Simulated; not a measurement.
# La2Pd2K2N6, r2SCAN: a self-consistent calculation at fixed positions

Program: an electronic-structure code (development build), plane waves with its own PAW datasets. The cell is a known structure type with other elements put in, at an estimated volume. It was generated, and needn't be a real material.

## Input

Lengths are in Å, energies in eV and positions fractional. Keys for the starting density, mixing and convergence are left out.

```yaml
crystal:
  lattice:
    - [0.0, 3.908566, 0.0]
    - [6.510388, -1.954283, 0.0]
    - [1.837628, 0.0, -7.074009]
  atoms:
    - { symbol: La, position: [0.65042, 0.30084, 0.92262] }
    - { symbol: La, position: [0.34958, 0.69916, 0.07738] }
    - { symbol: Pd, position: [0.007, 0.014, 0.22078] }
    - { symbol: Pd, position: [0.993, 0.986, 0.77922] }
    - { symbol: K, position: [0.35653, 0.71306, 0.56387] }
    - { symbol: K, position: [0.64347, 0.28694, 0.43613] }
    - { symbol: "N", position: [0.8305, 0.661, 0.869] }
    - { symbol: "N", position: [0.1695, 0.339, 0.131] }
    - { symbol: "N", position: [0.4938, 0.9876, 0.8054] }
    - { symbol: "N", position: [0.5062, 0.0124, 0.1946] }
    - { symbol: "N", position: [0.1523, 0.3046, 0.726] }
    - { symbol: "N", position: [0.8477, 0.6954, 0.274] }
kpoints:
  mp_grid: { grid: [5, 3, 3], shift: [0.5, 0.0, 0.0] }
magnetization:
  spin_polarized: false
scf:
  occupations: { method: fermi_dirac, width: 0.1005 }
  lower_state_search: "off"
hamiltonian:
  pseudopotentials: { kind: paw }
  xc: r2scan
basis:
  ecutwfc: 500
```

## Result

- Free energy: -31893.6928 eV per cell, -2657.8077 eV per atom (its zero depends on the PAW datasets)
- Energy extrapolated to zero smearing: -31893.5283 eV per cell
- Valence electrons: 106
- k-points at the start of the run: 23
- Spin: not polarised

Electrons near each atom are the smooth valence density's integral over a sphere (radii in Å: La 1.40, Pd 1.40, K 1.40, N 1.02). The spheres may overlap, only waves up to 11 Å⁻¹ are summed, and the values aren't ionic charges.

| Atom | Electrons |
|---|---|
| La 1 | 8.55 |
| La 2 | 8.55 |
| Pd 3 | 17.87 |
| Pd 4 | 17.87 |
| K 5 | 7.93 |
| K 6 | 7.93 |
| N 7 | 4.79 |
| N 8 | 4.79 |
| N 9 | 4.92 |
| N 10 | 4.92 |
| N 11 | 4.73 |
| N 12 | 4.73 |

Long-wave Fourier components of the smooth valence density, as its integral over the cell times exp(-iG·r), in electrons:

| h k l | d, Å | Re | Im |
|---|---|---|---|
| 0 0 1 | 7.074 | 15.6 | 0.00 |
| 0 1 0 | 6.301 | 24.2 | 0.00 |
| 0 1 1 | 5.432 | 5.47 | 0.00 |
| 0 1 -1 | 4.209 | 4.20 | 0.00 |
| 1 0 0 | 3.733 | 13.2 | 0.00 |
| 1 -1 0 | 3.733 | 13.2 | 0.00 |
| 0 0 2 | 3.537 | -23.9 | 0.00 |
| 0 1 2 | 3.480 | -24.1 | 0.00 |
| 1 0 1 | 3.408 | 5.31 | 0.00 |
| 1 -1 -1 | 3.408 | 5.31 | 0.00 |
| 1 0 -1 | 3.205 | 4.80 | 0.00 |
| 1 -1 1 | 3.205 | 4.80 | 0.00 |
| 0 2 1 | 3.192 | 2.27 | 0.00 |
| 0 2 0 | 3.151 | 5.34 | 0.00 |

This state isn't known to be the ground state.
